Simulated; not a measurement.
# Re2Rb2Cl2O8, r2SCAN: a self-consistent calculation at fixed positions

Program: an electronic-structure code (development build), plane waves with its own PAW datasets. The cell is a known structure type with other elements put in, at an estimated volume. It was generated, and needn't be a real material.

## Input

Lengths are in Å, energies in eV and positions fractional. Keys for the starting density, mixing and convergence are left out.

```yaml
crystal:
  lattice:
    - [5.96347887, 0.0, 0.0]
    - [0.0, 9.90997776, 0.0]
    - [0.0, 0.0, 4.6884701]
  atoms:
    - { symbol: Re, position: [0.0, 0.13176, 0.24821] }
    - { symbol: Re, position: [0.5, 0.86824, 0.74821] }
    - { symbol: Rb, position: [0.5, 0.32266, 0.7156] }
    - { symbol: Rb, position: [0.0, 0.67734, 0.2156] }
    - { symbol: Cl, position: [0.5, 0.5359, 0.1625] }
    - { symbol: Cl, position: [0.0, 0.4641, 0.6625] }
    - { symbol: O, position: [0.0, 0.9567, 0.143] }
    - { symbol: O, position: [0.5, 0.0433, 0.643] }
    - { symbol: O, position: [0.2526, 0.2225, 0.139] }
    - { symbol: O, position: [0.2474, 0.7775, 0.639] }
    - { symbol: O, position: [0.7474, 0.2225, 0.139] }
    - { symbol: O, position: [0.7526, 0.7775, 0.639] }
    - { symbol: O, position: [0.0, 0.133, 0.622] }
    - { symbol: O, position: [0.5, 0.867, 0.122] }
kpoints:
  mp_grid: { grid: [3, 2, 4], shift: [0.5, 0.0, 0.0] }
magnetization:
  spin_polarized: false
scf:
  occupations: { method: fermi_dirac, width: 0.0573 }
  lower_state_search: "off"
hamiltonian:
  pseudopotentials: { kind: paw }
  xc: r2scan
basis:
  ecutwfc: 500
```

## Result

- Free energy: -35032.5969 eV per cell, -2502.3284 eV per atom (its zero depends on the PAW datasets)
- Energy extrapolated to zero smearing: -35032.4758 eV per cell
- Valence electrons: 110
- k-points at the start of the run: 12
- Spin: not polarised

Electrons near each atom are the smooth valence density's integral over a sphere (radii in Å: Re 1.40, Rb 1.40, Cl 1.28, O 0.95). The spheres may overlap, only waves up to 11 Å⁻¹ are summed, and the values aren't ionic charges.

| Atom | Electrons |
|---|---|
| Re 1 | 14.82 |
| Re 2 | 14.82 |
| Rb 3 | 7.50 |
| Rb 4 | 7.50 |
| Cl 5 | 6.02 |
| Cl 6 | 6.02 |
| O 7 | 5.63 |
| O 8 | 5.63 |
| O 9 | 5.61 |
| O 10 | 5.61 |
| O 11 | 5.61 |
| O 12 | 5.61 |
| O 13 | 5.68 |
| O 14 | 5.68 |

Long-wave Fourier components of the smooth valence density, as its integral over the cell times exp(-iG·r), in electrons:

| h k l | d, Å | Re | Im |
|---|---|---|---|
| 0 1 0 | 9.910 | 21.9 | 0.00 |
| 1 1 0 | 5.110 | 0.00 | -12.3 |
| 1 -1 0 | 5.110 | 0.00 | 12.3 |
| 0 2 0 | 4.955 | -12.3 | 0.00 |
| 0 1 1 | 4.238 | -11.4 | -2.67 |
| 0 1 -1 | 4.238 | 11.4 | -2.67 |
| 1 2 0 | 3.811 | 0.00 | -28.4 |
| 1 -2 0 | 3.811 | 0.00 | 28.4 |
| 1 0 1 | 3.686 | -3.34 | -22.3 |
| 1 0 -1 | 3.686 | -3.34 | 22.3 |
| 1 1 1 | 3.455 | 4.44 | -17.6 |
| 1 1 -1 | 3.455 | 4.44 | 17.6 |
| 1 -1 1 | 3.455 | 4.44 | -17.6 |
| 1 -1 -1 | 3.455 | 4.44 | 17.6 |

This state isn't known to be the ground state.
